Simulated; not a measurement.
# CuCoP2O6, PBE: a self-consistent calculation at fixed positions

Program: an electronic-structure code (development build), plane waves with its own PAW datasets. The cell is a crystal's, with a point defect. It was generated, and needn't be a real material.

## Input

Lengths are in Å, energies in eV and positions fractional. Keys for the starting density, mixing and convergence are left out.

```yaml
crystal:
  lattice:
    - [1.583516, -4.168917, 0.015734]
    - [2.455983, 2.084286, 4.15891]
    - [-2.543449, -2.159751, 4.266101]
  atoms:
    - { symbol: Cu, position: [0.720911, 0.94534, 0.521804] }
    - { symbol: Co, position: [0.720614, 0.25336, 0.90633] }
    - { symbol: P, position: [0.353337, 0.434536, 0.398925] }
    - { symbol: P, position: [0.146198, 0.832617, 0.023637] }
    - { symbol: O, position: [0.95935, 0.234289, 0.623462] }
    - { symbol: O, position: [0.504289, 0.581087, 0.559084] }
    - { symbol: O, position: [0.207562, 0.51792, 0.12174] }
    - { symbol: O, position: [0.484634, 0.0421, 0.821433] }
    - { symbol: O, position: [0.001948, 0.665558, 0.84681] }
    - { symbol: O, position: [0.908525, 0.953391, 0.134783] }
kpoints:
  mp_grid: { grid: [4, 4, 4], shift: [0.5, 0.0, 0.0] }
magnetization:
  spin_polarized: false
scf:
  occupations: { method: fermi_dirac }
  lower_state_search: "off"
hamiltonian:
  pseudopotentials: { kind: paw }
  xc: pbe
basis:
  ecutwfc: 420
```

## Result

- Free energy: -16659.3075 eV per cell, -1665.9308 eV per atom (its zero depends on the PAW datasets)
- Energy extrapolated to zero smearing: -16659.1623 eV per cell
- Valence electrons: 82
- k-points at the start of the run: 32
- Spin: not polarised

Electrons near each atom are the smooth valence density's integral over a sphere (radii in Å: Cu 1.40, Co 1.39, P 1.39, O 0.95). The spheres may overlap, only waves up to 11 Å⁻¹ are summed, and the values aren't ionic charges.

| Atom | Electrons |
|---|---|
| Cu 1 | 18.90 |
| Co 2 | 17.99 |
| P 3 | 6.75 |
| P 4 | 8.79 |
| O 5 | 5.79 |
| O 6 | 5.92 |
| O 7 | 5.77 |
| O 8 | 6.01 |
| O 9 | 5.81 |
| O 10 | 5.96 |

Long-wave Fourier components of the smooth valence density, as its integral over the cell times exp(-iG·r), in electrons:

| h k l | d, Å | Re | Im |
|---|---|---|---|
| 0 0 1 | 5.052 | 0.09 | 15.6 |
| 0 1 0 | 4.914 | 12.3 | -5.06 |
| 0 1 1 | 4.211 | 0.38 | -5.22 |
| 1 0 0 | 4.203 | 0.00 | 24.5 |
| 1 0 1 | 3.775 | -3.68 | -11.2 |
| 1 -1 0 | 3.723 | -10.2 | 18.8 |
| 0 1 -1 | 3.089 | -15.8 | -12.5 |
| 1 -1 1 | 3.016 | -14.7 | -36.5 |
| 1 -1 -1 | 2.978 | -22.8 | -8.31 |
| 1 1 1 | 2.972 | 15.7 | 1.69 |
| 1 0 -1 | 2.870 | 18.0 | -2.98 |
| 1 1 0 | 2.841 | 7.51 | 21.6 |
| 0 1 2 | 2.584 | 16.8 | -0.09 |
| 0 2 1 | 2.529 | -8.05 | -17.0 |

This state isn't known to be the ground state.
